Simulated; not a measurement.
# Ru2LiO6Ag3, RPBE: a self-consistent calculation at fixed positions

Program: an electronic-structure code (development build), plane waves with its own PAW datasets. The cell is strained, with displaced atoms. It was generated, and needn't be a real material.

## Input

Lengths are in Å, energies in eV and positions fractional. Keys for the starting density, mixing and convergence are left out.

```yaml
crystal:
  lattice:
    - [2.498735, 4.443878, -0.011111]
    - [2.863397, -4.654787, -0.053926]
    - [1.892155, -0.101119, -6.192394]
  atoms:
    - { symbol: Ru, position: [0.320932, 0.651109, 0.997203] }
    - { symbol: Ru, position: [0.670854, 0.339675, 0.995364] }
    - { symbol: Li, position: [0.997091, 0.989769, 0.000564] }
    - { symbol: O, position: [0.388322, 0.395056, 0.840652] }
    - { symbol: O, position: [0.595431, 0.59655, 0.162992] }
    - { symbol: O, position: [0.726024, 0.082859, 0.831826] }
    - { symbol: O, position: [0.916824, 0.273779, 0.161275] }
    - { symbol: O, position: [0.28337, 0.931526, 0.160205] }
    - { symbol: O, position: [0.07692, 0.724131, 0.8346] }
    - { symbol: Ag, position: [0.819296, 0.172822, 0.500039] }
    - { symbol: Ag, position: [0.163359, 0.811467, 0.495988] }
    - { symbol: Ag, position: [0.490836, 0.501763, 0.507458] }
kpoints:
  mp_grid: { grid: [4, 4, 3], shift: [0.5, 0.5, 0.0] }
magnetization:
  spin_polarized: false
scf:
  occupations: { method: fermi_dirac }
  lower_state_search: "off"
hamiltonian:
  pseudopotentials: { kind: paw }
  xc: rpbe
basis:
  ecutwfc: 420
```

## Result

- Free energy: -38181.8082 eV per cell, -3181.8173 eV per atom (its zero depends on the PAW datasets)
- Energy extrapolated to zero smearing: -38181.6342 eV per cell
- Valence electrons: 128
- k-points at the start of the run: 24
- Spin: not polarised

Electrons near each atom are the smooth valence density's integral over a sphere (radii in Å: Ru 1.40, Li 1.40, O 0.95, Ag 1.40). The spheres may overlap, only waves up to 11 Å⁻¹ are summed, and the values aren't ionic charges.

| Atom | Electrons |
|---|---|
| Ru 1 | 15.69 |
| Ru 2 | 15.73 |
| Li 3 | 3.45 |
| O 4 | 5.72 |
| O 5 | 5.68 |
| O 6 | 5.66 |
| O 7 | 5.73 |
| O 8 | 5.66 |
| O 9 | 5.74 |
| Ag 10 | 18.13 |
| Ag 11 | 18.12 |
| Ag 12 | 18.11 |

Long-wave Fourier components of the smooth valence density, as the integral over the cell of the density times exp(-iG·r), in electrons:

| h k l | d, Å | Re | Im |
|---|---|---|---|
| 0 0 1 | 6.169 | -3.20 | 1.15 |
| 0 1 0 | 4.591 | -14.8 | -0.08 |
| 1 -1 0 | 4.538 | -15.3 | 0.98 |
| 1 0 0 | 4.313 | -10.7 | -0.53 |
| 0 1 1 | 4.296 | -8.30 | -2.57 |
| 1 0 1 | 4.046 | -7.78 | -0.92 |
| 1 -1 -1 | 3.670 | -6.21 | -1.41 |
| 1 -1 1 | 3.642 | -7.07 | -0.59 |
| 0 1 -1 | 3.275 | -8.68 | -0.30 |
| 1 0 -1 | 3.178 | -7.24 | -0.05 |
| 0 0 2 | 3.084 | 47.5 | 0.09 |
| 0 1 2 | 2.969 | -10.3 | 1.19 |
| 1 0 2 | 2.875 | -5.71 | 0.90 |
| 1 -2 0 | 2.690 | -35.0 | -1.15 |

This state isn't known to be the ground state.
